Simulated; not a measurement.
# Pt2F12Zn2, PBE: a self-consistent calculation at fixed positions

Program: an electronic-structure code (development build), plane waves with its own PAW datasets. The cell is strained, with displaced atoms. It was generated, and needn't be a real material.

## Input

Lengths are in Å, energies in eV and positions fractional. Keys for the starting density, mixing and convergence are left out.

```yaml
crystal:
  lattice:
    - [7.450465, 4.225057, -0.02924]
    - [-2.502892, 4.258665, 0.020274]
    - [-0.013199, -2.825076, 4.551908]
  atoms:
    - { symbol: Pt, position: [0.013719, 0.056763, 0.006196] }
    - { symbol: Pt, position: [0.524644, 0.496214, 0.029487] }
    - { symbol: F, position: [0.138432, 0.722955, 0.741149] }
    - { symbol: F, position: [0.597006, 0.242398, 0.724788] }
    - { symbol: F, position: [0.396595, 0.647779, 0.675297] }
    - { symbol: F, position: [0.931716, 0.123947, 0.740355] }
    - { symbol: F, position: [0.351729, 0.199739, 0.74451] }
    - { symbol: F, position: [0.790875, 0.663718, 0.689241] }
    - { symbol: F, position: [0.372217, 0.759081, 0.253186] }
    - { symbol: F, position: [0.872474, 0.221073, 0.248808] }
    - { symbol: F, position: [0.05006, 0.892754, 0.275405] }
    - { symbol: F, position: [0.582847, 0.335624, 0.278625] }
    - { symbol: F, position: [0.18984, 0.334246, 0.266556] }
    - { symbol: F, position: [0.691385, 0.841971, 0.341542] }
    - { symbol: Zn, position: [0.237436, 0.790362, 0.530325] }
    - { symbol: Zn, position: [0.733997, 0.241198, 0.50849] }
kpoints:
  mp_grid: { grid: [3, 4, 4], shift: [0.5, 0.5, 0.5] }
magnetization:
  spin_polarized: false
scf:
  occupations: { method: fermi_dirac }
  lower_state_search: "off"
hamiltonian:
  pseudopotentials: { kind: paw }
  xc: pbe
basis:
  ecutwfc: 420
```

## Result

- Free energy: -41368.2779 eV per cell, -2585.5174 eV per atom (its zero depends on the PAW datasets)
- Energy extrapolated to zero smearing: -41368.2733 eV per cell
- Valence electrons: 144
- k-points at the start of the run: 24
- Spin: not polarised

Electrons near each atom are the smooth valence density's integral over a sphere (radii in Å: Pt 1.40, F 0.96, Zn 1.40). The spheres may overlap, only waves up to 11 Å⁻¹ are summed, and the values aren't ionic charges.

| Atom | Electrons |
|---|---|
| Pt 1 | 18.63 |
| Pt 2 | 17.76 |
| F 3 | 6.75 |
| F 4 | 6.84 |
| F 5 | 6.76 |
| F 6 | 7.14 |
| F 7 | 6.82 |
| F 8 | 6.70 |
| F 9 | 6.68 |
| F 10 | 6.73 |
| F 11 | 6.77 |
| F 12 | 6.88 |
| F 13 | 6.82 |
| F 14 | 6.82 |
| Zn 15 | 13.06 |
| Zn 16 | 13.07 |

Long-wave Fourier components of the smooth valence density, as the integral over the cell of the density times exp(-iG·r), in electrons:

| h k l | d, Å | Re | Im |
|---|---|---|---|
| 1 0 0 | 8.157 | -2.24 | 0.88 |
| 1 0 -1 | 4.623 | 0.40 | -1.77 |
| 0 0 1 | 4.557 | -5.55 | -0.68 |
| 0 1 0 | 4.357 | 4.13 | -6.59 |
| 0 1 -1 | 4.328 | 0.31 | -8.58 |
| 1 -1 0 | 4.121 | 10.6 | -0.33 |
| 2 0 0 | 4.078 | 4.91 | -6.82 |
| 1 1 -1 | 4.054 | 14.3 | -5.38 |
| 2 0 -1 | 3.640 | 54.3 | 2.83 |
| 1 -1 1 | 3.627 | 49.9 | -3.27 |
| 1 1 0 | 3.615 | 55.7 | -1.47 |
| 1 0 1 | 3.545 | 6.59 | -3.75 |
| 2 -1 0 | 3.241 | 4.93 | 13.4 |
| 2 1 -1 | 3.189 | -5.14 | -4.83 |

This state isn't known to be the ground state.
